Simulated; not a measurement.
# Cl3Sn, r2SCAN: a self-consistent calculation at fixed positions

Program: an electronic-structure code (development build), plane waves with its own PAW datasets. The cell is a known structure type with other elements put in, then strained and with its atoms displaced. It was generated, and needn't be a real material.

## Input

Lengths are in Å, energies in eV and positions fractional. Keys for the starting density, mixing and convergence are left out.

```yaml
crystal:
  lattice:
    - [3.551263, 0.044372, 0.009062]
    - [-1.737204, 2.961001, -0.007174]
    - [0.022192, -0.007473, 8.917314]
  atoms:
    - { symbol: Cl, position: [0.00181, 0.967464, 0.013295] }
    - { symbol: Cl, position: [0.323942, 0.629648, 0.342946] }
    - { symbol: Cl, position: [0.682661, 0.312407, 0.682775] }
    - { symbol: Sn, position: [0.026213, 0.9966, 0.50244] }
kpoints:
  mp_grid: { grid: [6, 6, 2], shift: [0.0, 0.5, 0.5] }
magnetization:
  spin_polarized: false
scf:
  occupations: { method: fermi_dirac }
  lower_state_search: "off"
hamiltonian:
  pseudopotentials: { kind: paw }
  xc: r2scan
basis:
  ecutwfc: 500
```

## Result

- Free energy: -9289.4723 eV per cell, -2322.3681 eV per atom (its zero depends on the PAW datasets)
- Energy extrapolated to zero smearing: -9289.4060 eV per cell
- Valence electrons: 35
- k-points at the start of the run: 36
- Spin: not polarised

Electrons near each atom are the smooth valence density's integral over a sphere (radii in Å: Cl 1.28, Sn 1.40). The spheres may overlap, only waves up to 11 Å⁻¹ are summed, and the values aren't ionic charges.

| Atom | Electrons |
|---|---|
| Cl 1 | 5.96 |
| Cl 2 | 6.38 |
| Cl 3 | 6.28 |
| Sn 4 | 12.44 |

Long-wave Fourier components of the smooth valence density, as its integral over the cell times exp(-iG·r), in electrons:

| h k l | d, Å | Re | Im |
|---|---|---|---|
| 0 0 1 | 8.917 | -12.4 | 0.18 |
| 0 0 2 | 4.459 | 10.3 | -0.38 |
| 1 0 0 | 3.086 | 8.70 | -1.32 |
| 1 -1 0 | 3.017 | 7.84 | -1.51 |
| 0 1 0 | 2.982 | 7.77 | 0.23 |
| 0 0 3 | 2.972 | 1.77 | -2.10 |
| 1 0 1 | 2.919 | -8.38 | 1.47 |
| 1 0 -1 | 2.913 | 2.08 | 1.80 |
| 1 -1 1 | 2.863 | 1.66 | -1.20 |
| 1 -1 -1 | 2.854 | -7.61 | 1.28 |
| 0 1 -1 | 2.830 | -7.53 | -0.20 |
| 0 1 1 | 2.827 | 1.74 | 0.97 |
| 1 0 2 | 2.541 | 14.7 | -2.75 |
| 1 0 -2 | 2.533 | 6.49 | -0.92 |

This state isn't known to be the ground state.
